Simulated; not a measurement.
# Zn4Mg2, BLYP: a self-consistent calculation at fixed positions

Program: an electronic-structure code (development build), plane waves with its own PAW datasets. The cell is a known structure type with other elements put in, at an estimated volume. It was generated, and needn't be a real material.

## Input

Lengths are in Å, energies in eV and positions fractional. Keys for the starting density, mixing and convergence are left out.

```yaml
crystal:
  lattice:
    - [0.0, 3.439352, 3.439352]
    - [3.439352, 0.0, 3.439352]
    - [3.439352, 3.439352, 0.0]
  atoms:
    - { symbol: Zn, position: [0.625, 0.625, 0.625] }
    - { symbol: Zn, position: [0.125, 0.625, 0.625] }
    - { symbol: Zn, position: [0.625, 0.625, 0.125] }
    - { symbol: Zn, position: [0.625, 0.125, 0.625] }
    - { symbol: Mg, position: [0.0, 0.0, 0.0] }
    - { symbol: Mg, position: [0.25, 0.25, 0.25] }
kpoints:
  mp_grid: { grid: [5, 5, 5], shift: [0.0, 0.0, 0.0] }
magnetization:
  spin_polarized: false
scf:
  occupations: { method: fermi_dirac }
  lower_state_search: "off"
hamiltonian:
  pseudopotentials: { kind: paw }
  xc: blyp
basis:
  ecutwfc: 420
```

## Result

- Free energy: -17166.4487 eV per cell, -2861.0748 eV per atom (its zero depends on the PAW datasets)
- Energy extrapolated to zero smearing: -17166.4284 eV per cell
- Valence electrons: 68
- k-points at the start of the run: 10
- Spin: not polarised

Electrons near each atom are the smooth valence density's integral over a sphere (radii in Å: Zn 1.40, Mg 1.40). The spheres may overlap, only waves up to 11 Å⁻¹ are summed, and the values aren't ionic charges.

| Atom | Electrons |
|---|---|
| Zn 1 | 11.91 |
| Zn 2 | 11.91 |
| Zn 3 | 11.91 |
| Zn 4 | 11.91 |
| Mg 5 | 9.07 |
| Mg 6 | 9.07 |

Long-wave Fourier components of the smooth valence density, as its integral over the cell times exp(-iG·r), in electrons:

| h k l | d, Å | Re | Im |
|---|---|---|---|
| 0 0 1 | 3.971 | -5.69 | 5.69 |
| 0 1 0 | 3.971 | -5.69 | 5.69 |
| 1 0 0 | 3.971 | -5.69 | 5.69 |
| 1 1 1 | 3.971 | -5.69 | -5.69 |
| 0 1 -1 | 2.432 | 12.8 | 0.00 |
| 1 0 -1 | 2.432 | 12.8 | 0.00 |
| 1 1 2 | 2.432 | 12.8 | 0.00 |
| 1 2 1 | 2.432 | 12.8 | 0.00 |
| 1 -1 0 | 2.432 | 12.8 | 0.00 |
| 2 1 1 | 2.432 | 12.8 | 0.00 |
| 1 1 -1 | 2.074 | 15.1 | -15.1 |
| 1 2 0 | 2.074 | 15.1 | 15.1 |
| 2 1 0 | 2.074 | 15.1 | 15.1 |
| 2 2 1 | 2.074 | 15.1 | -15.1 |

This state isn't known to be the ground state.
